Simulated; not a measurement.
# Se4Ge4, r2SCAN: a self-consistent calculation at fixed positions

Program: an electronic-structure code (development build), plane waves with its own PAW datasets. The cell is a known structure type with other elements put in, then strained and with its atoms displaced. It was generated, and needn't be a real material.

## Input

Lengths are in Å, energies in eV and positions fractional. Keys for the starting density, mixing and convergence are left out.

```yaml
crystal:
  lattice:
    - [10.918822, 0.116341, 0.083572]
    - [0.040471, 3.813787, -0.005281]
    - [0.034279, -0.006226, 4.429069]
  atoms:
    - { symbol: Se, position: [0.851694, 0.254507, 0.498583] }
    - { symbol: Se, position: [0.657669, 0.723691, 0.973036] }
    - { symbol: Se, position: [0.358895, 0.302936, 0.983633] }
    - { symbol: Se, position: [0.153654, 0.806469, 0.487386] }
    - { symbol: Ge, position: [0.108915, 0.211952, 0.135783] }
    - { symbol: Ge, position: [0.372835, 0.736407, 0.591201] }
    - { symbol: Ge, position: [0.606573, 0.2404, 0.361354] }
    - { symbol: Ge, position: [0.890269, 0.748327, 0.889634] }
kpoints:
  mp_grid: { grid: [2, 5, 4], shift: [0.5, 0.0, 0.0] }
magnetization:
  spin_polarized: false
scf:
  occupations: { method: fermi_dirac }
  lower_state_search: "off"
hamiltonian:
  pseudopotentials: { kind: paw }
  xc: r2scan
basis:
  ecutwfc: 500
```

## Result

- Free energy: -39124.9778 eV per cell, -4890.6222 eV per atom (its zero depends on the PAW datasets)
- Energy extrapolated to zero smearing: -39124.9774 eV per cell
- Valence electrons: 120
- k-points at the start of the run: 20
- Spin: not polarised

Electrons near each atom are the smooth valence density's integral over a sphere (radii in Å: Se 1.40, Ge 1.40). The spheres may overlap, only waves up to 11 Å⁻¹ are summed, and the values aren't ionic charges.

| Atom | Electrons |
|---|---|
| Se 1 | 15.01 |
| Se 2 | 15.03 |
| Se 3 | 15.02 |
| Se 4 | 15.21 |
| Ge 5 | 12.74 |
| Ge 6 | 12.76 |
| Ge 7 | 12.56 |
| Ge 8 | 12.67 |

Long-wave Fourier components of the smooth valence density, as the integral over the cell of the density times exp(-iG·r), in electrons:

| h k l | d, Å | Re | Im |
|---|---|---|---|
| 1 0 0 | 10.916 | 0.64 | -0.58 |
| 2 0 0 | 5.458 | -10.1 | 1.56 |
| 0 0 1 | 4.429 | -0.85 | -1.41 |
| 1 0 1 | 4.126 | -7.19 | 2.74 |
| 1 0 -1 | 4.082 | -3.67 | 5.13 |
| 0 1 0 | 3.813 | 0.03 | 0.04 |
| 3 0 0 | 3.639 | 1.84 | -0.11 |
| 1 1 0 | 3.624 | 8.78 | -1.92 |
| 1 -1 0 | 3.576 | 6.62 | -3.94 |
| 2 0 1 | 3.465 | -25.3 | -3.48 |
| 2 0 -1 | 3.413 | 29.3 | 2.36 |
| 2 1 0 | 3.158 | 3.53 | -15.0 |
| 2 -1 0 | 3.095 | -1.82 | -4.27 |
| 0 1 -1 | 2.894 | 18.1 | 3.88 |

This state isn't known to be the ground state.
